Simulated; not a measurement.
# Hg2AlGd2, PBE +U: a self-consistent calculation at fixed positions

Program: an electronic-structure code (development build), plane waves with its own PAW datasets. The cell is a known structure type with other elements put in, then strained and with its atoms displaced. It was generated, and needn't be a real material.

## Input

Lengths are in Å, energies in eV and positions fractional. Keys for the starting density, mixing and convergence are left out.

```yaml
crystal:
  lattice:
    - [-2.252616, 2.986771, 4.605854]
    - [4.393673, -0.029417, -0.034637]
    - [2.213141, 2.993721, -4.629303]
  atoms:
    - { symbol: Hg, position: [0.714043, 0.494837, 0.732671] }
    - { symbol: Hg, position: [0.291463, 0.464661, 0.326239] }
    - { symbol: Al, position: [0.957713, 0.985692, 0.983537] }
    - { symbol: Gd, position: [0.284775, 0.809586, 0.642971] }
    - { symbol: Gd, position: [0.673318, 0.202182, 0.296998] }
kpoints:
  mp_grid: { grid: [4, 5, 4], shift: [0.5, 0.0, 0.0] }
magnetization:
  spin_polarized: true
scf:
  occupations: { method: fermi_dirac }
hamiltonian:
  pseudopotentials: { kind: paw }
  xc: pbe
  hubbard:
    projectors: all-electron-ortho-atomic
    sites: [{ species: Gd, l: f, u_eff: 4.23 }]
basis:
  ecutwfc: 420
```

## Result

- Free energy: -46829.0617 eV per cell, -9365.8123 eV per atom (its zero depends on the PAW datasets)
- Energy extrapolated to zero smearing: -46828.9849 eV per cell
- Valence electrons: 79
- k-points at the start of the run: 40
- Spin: collinear
- Total spin moment of the cell: about 15.5 μB

Electrons near each atom are the smooth valence density's integral over a sphere (radii in Å: Hg 1.40, Al 1.40, Gd 1.40). The spheres may overlap, only waves up to 11 Å⁻¹ are summed, and the values aren't ionic charges. The spin moments are the program's own, from other spheres that don't overlap.

| Atom | Electrons | Spin moment, μB |
|---|---|---|
| Hg 1 | 18.93 | 0.01 |
| Hg 2 | 18.94 | 0.03 |
| Al 3 | 1.99 | -0.03 |
| Gd 4 | 15.76 | 7.18 |
| Gd 5 | 15.68 | 7.28 |

Long-wave Fourier components of the smooth valence density, as its integral over the cell times exp(-iG·r), in electrons:

| h k l | d, Å | Re | Im |
|---|---|---|---|
| 0 0 1 | 5.032 | -20.9 | -0.54 |
| 1 0 0 | 4.995 | -16.1 | -0.70 |
| 1 0 -1 | 4.600 | 14.9 | 6.73 |
| 1 -1 -1 | 3.989 | -16.8 | -1.38 |
| 0 1 0 | 3.940 | -20.1 | -4.00 |
| 1 -1 0 | 3.563 | -13.1 | -5.18 |
| 0 1 1 | 3.518 | -16.5 | -3.66 |
| 1 0 1 | 2.990 | -1.10 | 11.0 |
| 2 -1 -1 | 2.828 | 19.9 | 1.70 |
| 1 -1 -2 | 2.818 | 16.6 | -0.95 |
| 0 1 -1 | 2.806 | 21.7 | -0.21 |
| 1 1 0 | 2.771 | 18.4 | 1.87 |
| 1 0 -2 | 2.738 | 10.9 | -7.12 |
| 2 0 -1 | 2.720 | 13.4 | 0.74 |

This state isn't known to be the ground state.
